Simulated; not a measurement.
# H8O4F4, r2SCAN: a self-consistent calculation at fixed positions

Program: an electronic-structure code (development build), plane waves with its own PAW datasets. The cell is a known structure type with other elements put in, at an estimated volume, with no exact symmetry. It was generated, and needn't be a real material.

## Input

Lengths are in Å, energies in eV and positions fractional. Keys for the starting density, mixing and convergence are left out.

```yaml
crystal:
  lattice:
    - [9.46715045, -0.26528529, 0.09241883]
    - [-0.08072889, 2.78113558, -0.04997034]
    - [0.04261806, -0.07572211, 4.22069946]
  atoms:
    - { symbol: H, position: [0.138919, 0.746367, 0.536919] }
    - { symbol: H, position: [0.362817, 0.25057, 0.026186] }
    - { symbol: H, position: [0.638066, 0.741164, 0.964339] }
    - { symbol: H, position: [0.861171, 0.260099, 0.465656] }
    - { symbol: O, position: [0.450085, 0.758297, 0.78808] }
    - { symbol: O, position: [0.052793, 0.240287, 0.288714] }
    - { symbol: O, position: [0.947727, 0.739621, 0.714532] }
    - { symbol: O, position: [0.552366, 0.251515, 0.21755] }
    - { symbol: H, position: [0.939699, 0.744374, 0.898343] }
    - { symbol: H, position: [0.560841, 0.236334, 0.405095] }
    - { symbol: H, position: [0.433959, 0.749357, 0.596464] }
    - { symbol: H, position: [0.063386, 0.251257, 0.097474] }
    - { symbol: F, position: [0.204924, 0.25061, 0.779007] }
    - { symbol: F, position: [0.295712, 0.759781, 0.279586] }
    - { symbol: F, position: [0.702887, 0.247497, 0.733886] }
    - { symbol: F, position: [0.796438, 0.749498, 0.226232] }
kpoints:
  mp_grid: { grid: [2, 6, 4], shift: [0.5, 0.0, 0.0] }
magnetization:
  spin_polarized: false
scf:
  occupations: { method: gaussian, width: 0.0936 }
hamiltonian:
  pseudopotentials: { kind: paw }
  xc: r2scan
basis:
  ecutwfc: 500
```

## Result

- Free energy: -5612.8939 eV per cell, -350.8059 eV per atom (its zero depends on the PAW datasets)
- Energy extrapolated to zero smearing: -5612.8581 eV per cell
- Valence electrons: 60
- k-points at the start of the run: 24
- Spin: not polarised

Electrons near each atom are the smooth valence density's integral over a sphere (radii in Å: H 0.66, O 0.95, F 0.96). The spheres may overlap, only waves up to 11 Å⁻¹ are summed, and the values aren't ionic charges.

| Atom | Electrons |
|---|---|
| H 1 | 0.27 |
| H 2 | 0.26 |
| H 3 | 0.27 |
| H 4 | 0.27 |
| O 5 | 5.73 |
| O 6 | 5.74 |
| O 7 | 5.78 |
| O 8 | 5.75 |
| H 9 | 1.70 |
| H 10 | 1.60 |
| H 11 | 1.51 |
| H 12 | 1.56 |
| F 13 | 6.55 |
| F 14 | 6.55 |
| F 15 | 6.55 |
| F 16 | 6.55 |

Long-wave Fourier components of the smooth valence density, as its integral over the cell times exp(-iG·r), in electrons:

| h k l | d, Å | Re | Im |
|---|---|---|---|
| 1 0 0 | 9.454 | -0.09 | -0.01 |
| 2 0 0 | 4.727 | -2.89 | -0.14 |
| 0 0 1 | 4.218 | 0.14 | 0.10 |
| 1 0 1 | 3.879 | -2.81 | 0.21 |
| 1 0 -1 | 3.826 | -2.66 | 0.36 |
| 2 0 1 | 3.176 | 0.50 | -0.16 |
| 3 0 0 | 3.151 | -0.10 | 0.30 |
| 2 0 -1 | 3.119 | -1.04 | -0.29 |
| 0 1 0 | 2.776 | 0.50 | 0.00 |
| 1 -1 0 | 2.706 | -0.27 | -0.59 |
| 1 1 0 | 2.624 | -0.43 | -0.37 |
| 3 0 1 | 2.547 | -3.04 | 0.02 |
| 3 0 -1 | 2.503 | -2.65 | -0.40 |
| 2 -1 0 | 2.455 | 19.6 | -0.16 |

This state isn't known to be the ground state.
